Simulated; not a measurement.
# Th8Te4N8, PBE: a self-consistent calculation at fixed positions

Program: an electronic-structure code (development build), plane waves with its own PAW datasets. The cell is disordered. It was generated, and needn't be a real material.

## Input

Lengths are in Å, energies in eV and positions fractional. Keys for the starting density, mixing and convergence are left out.

```yaml
crystal:
  lattice:
    - [7.684595, 1.48363, -0.505992]
    - [0.239425, 7.018987, -0.858998]
    - [-0.538222, 0.237806, 8.575346]
  atoms:
    - { symbol: Th, position: [0.854771, 0.827795, 0.07949] }
    - { symbol: Th, position: [0.295181, 0.99418, 0.369611] }
    - { symbol: Th, position: [0.774017, 0.640116, 0.420817] }
    - { symbol: Th, position: [0.418704, 0.451882, 0.258707] }
    - { symbol: Th, position: [0.369512, 0.178028, 0.909448] }
    - { symbol: Th, position: [0.687972, 0.137314, 0.520371] }
    - { symbol: Th, position: [0.944143, 0.399618, 0.774228] }
    - { symbol: Th, position: [0.528347, 0.697473, 0.804538] }
    - { symbol: Te, position: [0.045783, 0.42172, 0.181294] }
    - { symbol: Te, position: [0.062653, 0.860195, 0.585979] }
    - { symbol: Te, position: [0.717581, 0.448803, 0.06753] }
    - { symbol: Te, position: [0.152018, 0.416221, 0.49239] }
    - { symbol: "N", position: [0.370757, 0.572143, 0.549054] }
    - { symbol: "N", position: [0.02734, 0.750534, 0.818816] }
    - { symbol: "N", position: [0.677967, 0.247017, 0.850638] }
    - { symbol: "N", position: [0.709053, 0.978523, 0.797284] }
    - { symbol: "N", position: [0.253394, 0.495398, 0.745408] }
    - { symbol: "N", position: [0.149918, 0.006181, 0.068123] }
    - { symbol: "N", position: [0.394429, 0.776165, 0.108865] }
    - { symbol: "N", position: [0.928082, 0.172729, 0.079025] }
kpoints:
  mp_grid: { grid: [3, 3, 2], shift: [0.5, 0.0, 0.0] }
magnetization:
  spin_polarized: false
scf:
  occupations: { method: fermi_dirac }
  lower_state_search: "off"
hamiltonian:
  pseudopotentials: { kind: paw }
  xc: pbe
basis:
  ecutwfc: 420
```

## Result

- Free energy: -136848.9484 eV per cell, -6842.4474 eV per atom (its zero depends on the PAW datasets)
- Energy extrapolated to zero smearing: -136848.6540 eV per cell
- Valence electrons: 200
- k-points at the start of the run: 10
- Spin: not polarised

Electrons near each atom are the smooth valence density's integral over a sphere (radii in Å: Th 1.40, Te 1.40, N 1.02). The spheres may overlap, only waves up to 11 Å⁻¹ are summed, and the values aren't ionic charges.

| Atom | Electrons |
|---|---|
| Th 1 | 8.51 |
| Th 2 | 8.51 |
| Th 3 | 8.65 |
| Th 4 | 8.68 |
| Th 5 | 8.48 |
| Th 6 | 8.52 |
| Th 7 | 8.59 |
| Th 8 | 8.52 |
| Te 9 | 14.45 |
| Te 10 | 14.15 |
| Te 11 | 14.45 |
| Te 12 | 14.39 |
| N 13 | 4.61 |
| N 14 | 4.44 |
| N 15 | 4.60 |
| N 16 | 4.51 |
| N 17 | 4.54 |
| N 18 | 4.44 |
| N 19 | 4.43 |
| N 20 | 4.65 |

Long-wave Fourier components of the smooth valence density, as its integral over the cell times exp(-iG·r), in electrons:

| h k l | d, Å | Re | Im |
|---|---|---|---|
| 0 0 1 | 8.512 | 1.94 | -1.79 |
| 1 0 0 | 7.596 | 19.3 | -1.85 |
| 0 1 0 | 6.871 | -27.3 | -3.53 |
| 1 0 -1 | 5.977 | -2.38 | 23.4 |
| 1 1 0 | 5.764 | -5.82 | -0.19 |
| 0 1 -1 | 5.541 | 5.38 | -20.7 |
| 1 0 1 | 5.401 | -10.9 | 18.2 |
| 0 1 1 | 5.171 | -8.80 | 3.49 |
| 1 1 -1 | 5.107 | 18.1 | -30.6 |
| 1 -1 0 | 4.616 | -2.72 | -0.93 |
| 1 1 1 | 4.496 | -14.2 | -12.3 |
| 0 0 2 | 4.256 | 13.2 | -13.6 |
| 1 -1 -1 | 4.082 | 2.71 | -4.38 |
| 1 -1 1 | 4.033 | -2.25 | -14.1 |

This state isn't known to be the ground state.
